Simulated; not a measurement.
# Rh4Pr2, RPBE +U: a self-consistent calculation at fixed positions

Program: an electronic-structure code (development build), plane waves with its own PAW datasets. The cell is a known structure type with other elements put in, at an estimated volume. It was generated, and needn't be a real material.

## Input

Lengths are in Å, energies in eV and positions fractional. Keys for the starting density, mixing and convergence are left out.

```yaml
crystal:
  lattice:
    - [0.0, 3.811455, 3.811455]
    - [3.811455, 0.0, 3.811455]
    - [3.811455, 3.811455, 0.0]
  atoms:
    - { symbol: Rh, position: [0.625, 0.625, 0.625] }
    - { symbol: Rh, position: [0.125, 0.625, 0.625] }
    - { symbol: Rh, position: [0.625, 0.625, 0.125] }
    - { symbol: Rh, position: [0.625, 0.125, 0.625] }
    - { symbol: Pr, position: [0.0, 0.0, 0.0] }
    - { symbol: Pr, position: [0.25, 0.25, 0.25] }
kpoints:
  mp_grid: { grid: [4, 4, 4], shift: [0.0, 0.0, 0.0] }
magnetization:
  spin_polarized: false
scf:
  occupations: { method: fermi_dirac }
  lower_state_search: "off"
hamiltonian:
  pseudopotentials: { kind: paw }
  xc: rpbe
  hubbard:
    projectors: all-electron-ortho-atomic
    sites: [{ species: Pr, l: f, u_eff: 3.51 }]
basis:
  ecutwfc: 420
```

## Result

- Free energy: -39530.4733 eV per cell, -6588.4122 eV per atom (its zero depends on the PAW datasets)
- Energy extrapolated to zero smearing: -39530.3982 eV per cell
- Valence electrons: 94
- k-points at the start of the run: 8
- Spin: not polarised

Electrons near each atom are the smooth valence density's integral over a sphere (radii in Å: Rh 1.40, Pr 1.40). The spheres may overlap, only waves up to 11 Å⁻¹ are summed, and the values aren't ionic charges.

| Atom | Electrons |
|---|---|
| Rh 1 | 16.35 |
| Rh 2 | 16.35 |
| Rh 3 | 16.35 |
| Rh 4 | 16.35 |
| Pr 5 | 10.52 |
| Pr 6 | 10.52 |

Eigenvalues of the Hubbard occupation matrices (for one spin):

- Pr 5 4f: 0.01 0.01 0.01 0.02 0.02 0.02 0.97
- Pr 6 4f: 0.01 0.01 0.01 0.02 0.02 0.02 0.97

Long-wave Fourier components of the smooth valence density, as its integral over the cell times exp(-iG·r), in electrons:

| h k l | d, Å | Re | Im |
|---|---|---|---|
| 0 0 1 | 4.401 | -10.8 | 10.8 |
| 0 1 0 | 4.401 | -10.8 | 10.8 |
| 1 0 0 | 4.401 | -10.8 | 10.8 |
| 1 1 1 | 4.401 | -10.8 | -10.8 |
| 1 2 1 | 2.695 | 9.32 | 0.00 |
| 2 1 1 | 2.695 | 9.32 | 0.00 |
| 1 1 2 | 2.695 | 9.32 | 0.00 |
| 1 -1 0 | 2.695 | 9.32 | 0.00 |
| 0 1 -1 | 2.695 | 9.32 | 0.00 |
| 1 0 -1 | 2.695 | 9.32 | 0.00 |
| 2 2 1 | 2.298 | 14.9 | -14.9 |
| 0 1 2 | 2.298 | 14.9 | 14.9 |
| 0 2 1 | 2.298 | 14.9 | 14.9 |
| 1 0 2 | 2.298 | 14.9 | 14.9 |

This state isn't known to be the ground state.
